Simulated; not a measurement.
# Ga4Au4Ca4, PBE: a self-consistent calculation at fixed positions

Program: an electronic-structure code (development build), plane waves with its own PAW datasets. The cell is strained, with displaced atoms. It was generated, and needn't be a real material.

## Input

Lengths are in Å, energies in eV and positions fractional. Keys for the starting density, mixing and convergence are left out.

```yaml
crystal:
  lattice:
    - [7.139841, -0.008667, -0.020541]
    - [-0.005406, 4.454884, -0.029083]
    - [-0.021813, -0.049515, 7.621489]
  atoms:
    - { symbol: Ga, position: [0.091218, 0.276582, 0.093592] }
    - { symbol: Ga, position: [0.335564, 0.777107, 0.579845] }
    - { symbol: Ga, position: [0.697774, 0.243327, 0.428836] }
    - { symbol: Ga, position: [0.84888, 0.7835, 0.997488] }
    - { symbol: Au, position: [0.237311, 0.280168, 0.418584] }
    - { symbol: Au, position: [0.230737, 0.756259, 0.8964] }
    - { symbol: Au, position: [0.786166, 0.236485, 0.158636] }
    - { symbol: Au, position: [0.715843, 0.727808, 0.610108] }
    - { symbol: Ca, position: [0.009396, 0.31919, 0.703491] }
    - { symbol: Ca, position: [0.445574, 0.727816, 0.21332] }
    - { symbol: Ca, position: [0.522252, 0.222141, 0.777941] }
    - { symbol: Ca, position: [0.032875, 0.705857, 0.283557] }
kpoints:
  mp_grid: { grid: [3, 4, 3], shift: [0.0, 0.5, 0.5] }
magnetization:
  spin_polarized: false
scf:
  occupations: { method: fermi_dirac }
  lower_state_search: "off"
hamiltonian:
  pseudopotentials: { kind: paw }
  xc: pbe
basis:
  ecutwfc: 420
```

## Result

- Free energy: -75000.2991 eV per cell, -6250.0249 eV per atom (its zero depends on the PAW datasets)
- Energy extrapolated to zero smearing: -75000.2283 eV per cell
- Valence electrons: 168
- k-points at the start of the run: 18
- Spin: not polarised

Electrons near each atom are the smooth valence density's integral over a sphere (radii in Å: Ga 1.40, Au 1.40, Ca 1.40). The spheres may overlap, only waves up to 11 Å⁻¹ are summed, and the values aren't ionic charges.

| Atom | Electrons |
|---|---|
| Ga 1 | 12.49 |
| Ga 2 | 12.25 |
| Ga 3 | 12.53 |
| Ga 4 | 12.17 |
| Au 5 | 18.07 |
| Au 6 | 17.94 |
| Au 7 | 18.37 |
| Au 8 | 17.96 |
| Ca 9 | 8.60 |
| Ca 10 | 8.51 |
| Ca 11 | 8.54 |
| Ca 12 | 8.92 |

Long-wave Fourier components of the smooth valence density, as its integral over the cell times exp(-iG·r), in electrons:

| h k l | d, Å | Re | Im |
|---|---|---|---|
| 0 0 1 | 7.621 | -5.58 | -7.53 |
| 1 0 0 | 7.140 | 11.2 | -0.42 |
| 1 0 -1 | 5.225 | 15.0 | 12.3 |
| 1 0 1 | 5.195 | 26.8 | -10.9 |
| 0 1 0 | 4.455 | -5.22 | 0.48 |
| 0 1 -1 | 3.868 | 30.7 | 5.46 |
| 0 1 1 | 3.824 | -20.8 | 9.84 |
| 0 0 2 | 3.811 | 9.68 | -12.5 |
| 1 -1 0 | 3.784 | -14.5 | 13.3 |
| 1 1 0 | 3.775 | 3.36 | -5.45 |
| 2 0 0 | 3.570 | -38.8 | -3.12 |
| 1 1 -1 | 3.402 | 11.0 | 12.4 |
| 1 -1 1 | 3.400 | 0.02 | 1.95 |
| 1 -1 -1 | 3.378 | -17.1 | -2.85 |

This state isn't known to be the ground state.
